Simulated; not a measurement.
# As2Li2Be2Hg3Nd3, PBE: a self-consistent calculation at fixed positions

Program: an electronic-structure code (development build), plane waves with its own PAW datasets. The cell is a stack of two films. It was generated, and needn't be a real material.

## Input

Lengths are in Å, energies in eV and positions fractional. Keys for the starting density, mixing and convergence are left out.

```yaml
crystal:
  lattice:
    - [3.756975, -0.00119, -0.000397]
    - [-0.00119, 3.763741, -0.010884]
    - [-0.001902, -0.052145, 17.97391]
  atoms:
    - { symbol: As, position: [0.586653, 0.398344, 0.079431] }
    - { symbol: As, position: [0.02732, 0.9502, 0.260488] }
    - { symbol: Li, position: [0.60376, 0.501779, 0.293943] }
    - { symbol: Li, position: [0.092943, 0.063238, 0.070278] }
    - { symbol: Be, position: [0.645615, 0.947356, 0.179622] }
    - { symbol: Be, position: [0.062234, 0.440287, 0.169562] }
    - { symbol: Hg, position: [0.118577, 0.764019, 0.425964] }
    - { symbol: Hg, position: [0.101321, 0.73546, 0.614057] }
    - { symbol: Hg, position: [0.097632, 0.757163, 0.824049] }
    - { symbol: Nd, position: [0.576719, 0.252663, 0.525364] }
    - { symbol: Nd, position: [0.637702, 0.303948, 0.709297] }
    - { symbol: Nd, position: [0.604138, 0.314174, 0.940096] }
kpoints:
  mp_grid: { grid: [5, 5, 1], shift: [0.0, 0.0, 0.5] }
magnetization:
  spin_polarized: false
scf:
  occupations: { method: fermi_dirac }
  lower_state_search: "off"
hamiltonian:
  pseudopotentials: { kind: paw }
  xc: pbe
basis:
  ecutwfc: 420
```

## Result

- Free energy: -73737.7611 eV per cell, -6144.8134 eV per atom (its zero depends on the PAW datasets)
- Energy extrapolated to zero smearing: -73736.8054 eV per cell
- Valence electrons: 142
- k-points at the start of the run: 13
- Spin: not polarised

Electrons near each atom are the smooth valence density's integral over a sphere (radii in Å: As 1.40, Li 1.40, Be 1.31, Hg 1.40, Nd 1.40). The spheres may overlap, only waves up to 11 Å⁻¹ are summed, and the values aren't ionic charges.

| Atom | Electrons |
|---|---|
| As 1 | 14.37 |
| As 2 | 14.24 |
| Li 3 | 2.72 |
| Li 4 | 3.24 |
| Be 5 | 1.97 |
| Be 6 | 1.78 |
| Hg 7 | 18.61 |
| Hg 8 | 18.81 |
| Hg 9 | 18.62 |
| Nd 10 | 11.61 |
| Nd 11 | 11.57 |
| Nd 12 | 11.63 |

Long-wave Fourier components of the smooth valence density, as its integral over the cell times exp(-iG·r), in electrons:

| h k l | d, Å | Re | Im |
|---|---|---|---|
| 0 0 1 | 17.974 | -12.2 | 12.7 |
| 0 0 2 | 8.987 | 3.81 | -3.55 |
| 0 0 3 | 5.991 | -4.85 | 1.00 |
| 0 0 4 | 4.493 | -4.59 | -8.99 |
| 0 1 0 | 3.764 | -3.97 | 15.9 |
| 1 0 0 | 3.757 | 17.2 | -7.38 |
| 0 1 -1 | 3.688 | -3.88 | -11.2 |
| 0 1 1 | 3.679 | -13.1 | -31.3 |
| 1 0 -1 | 3.678 | -19.8 | 16.0 |
| 1 0 1 | 3.677 | -15.3 | 13.8 |
| 0 0 5 | 3.595 | 2.83 | -29.1 |
| 0 1 -2 | 3.479 | 4.09 | -20.2 |
| 1 0 -2 | 3.466 | -29.8 | -11.0 |
| 1 0 2 | 3.466 | -8.90 | 16.3 |

This state isn't known to be the ground state.
